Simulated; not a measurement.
# Yb4Mg2Se8, a composed functional: a self-consistent calculation at fixed positions

Program: an electronic-structure code (development build), plane waves with its own PAW datasets. The cell is a known structure type with other elements put in, at an estimated volume. It was generated, and needn't be a real material.

## Input

Lengths are in Å, energies in eV and positions fractional. Keys for the starting density, mixing and convergence are left out.

```yaml
crystal:
  lattice:
    - [0.0, 5.709811, 5.709811]
    - [5.709811, 0.0, 5.709811]
    - [5.709811, 5.709811, 0.0]
  atoms:
    - { symbol: Yb, position: [0.625, 0.625, 0.625] }
    - { symbol: Yb, position: [0.125, 0.625, 0.625] }
    - { symbol: Yb, position: [0.625, 0.625, 0.125] }
    - { symbol: Yb, position: [0.625, 0.125, 0.625] }
    - { symbol: Mg, position: [0.0, 0.0, 0.0] }
    - { symbol: Mg, position: [0.25, 0.25, 0.25] }
    - { symbol: Se, position: [0.377, 0.377, 0.377] }
    - { symbol: Se, position: [0.381, 0.873, 0.873] }
    - { symbol: Se, position: [0.377, 0.377, 0.869] }
    - { symbol: Se, position: [0.873, 0.381, 0.873] }
    - { symbol: Se, position: [0.869, 0.377, 0.377] }
    - { symbol: Se, position: [0.873, 0.873, 0.873] }
    - { symbol: Se, position: [0.377, 0.869, 0.377] }
    - { symbol: Se, position: [0.873, 0.873, 0.381] }
kpoints:
  mp_grid: { grid: [3, 3, 3], shift: [0.0, 0.0, 0.0] }
magnetization:
  spin_polarized: false
scf:
  occupations: { method: cold, width: 0.0327 }
  lower_state_search: "off"
hamiltonian:
  pseudopotentials: { kind: paw }
  xc:
    exchange: { pbe: { weight: 1.0, kappa: 0.914, mu: 0.2233 } }
    correlation: lda
basis:
  ecutwfc: 420
```

## Result

- Free energy: -103521.0277 eV per cell, -7394.3591 eV per atom (its zero depends on the PAW datasets)
- Energy extrapolated to zero smearing: -103521.0287 eV per cell
- Valence electrons: 244
- k-points at the start of the run: 4
- Spin: not polarised

Electrons near each atom are the smooth valence density's integral over a sphere (radii in Å: Yb 1.40, Mg 1.40, Se 1.40). The spheres may overlap, only waves up to 11 Å⁻¹ are summed, and the values aren't ionic charges.

| Atom | Electrons |
|---|---|
| Yb 1 | 21.97 |
| Yb 2 | 21.97 |
| Yb 3 | 21.97 |
| Yb 4 | 21.97 |
| Mg 5 | 9.10 |
| Mg 6 | 9.10 |
| Se 7 | 15.17 |
| Se 8 | 15.17 |
| Se 9 | 15.17 |
| Se 10 | 15.17 |
| Se 11 | 15.17 |
| Se 12 | 15.17 |
| Se 13 | 15.17 |
| Se 14 | 15.17 |

Long-wave Fourier components of the smooth valence density, as its integral over the cell times exp(-iG·r), in electrons:

| h k l | d, Å | Re | Im |
|---|---|---|---|
| 0 0 1 | 6.593 | -23.2 | 23.2 |
| 0 1 0 | 6.593 | -23.2 | 23.2 |
| 1 0 0 | 6.593 | -23.2 | 23.2 |
| 1 1 1 | 6.593 | -23.2 | -23.2 |
| 0 1 -1 | 4.037 | 15.8 | 0.00 |
| 1 0 -1 | 4.037 | 15.8 | 0.00 |
| 1 1 2 | 4.037 | 15.8 | 0.00 |
| 1 2 1 | 4.037 | 15.8 | 0.00 |
| 1 -1 0 | 4.037 | 15.8 | 0.00 |
| 2 1 1 | 4.037 | 15.8 | 0.00 |
| 0 1 2 | 3.443 | 32.0 | 32.0 |
| 0 2 1 | 3.443 | 32.0 | 32.0 |
| 1 0 2 | 3.443 | 32.0 | 32.0 |
| 1 -1 1 | 3.443 | 32.0 | -32.0 |

This state isn't known to be the ground state.
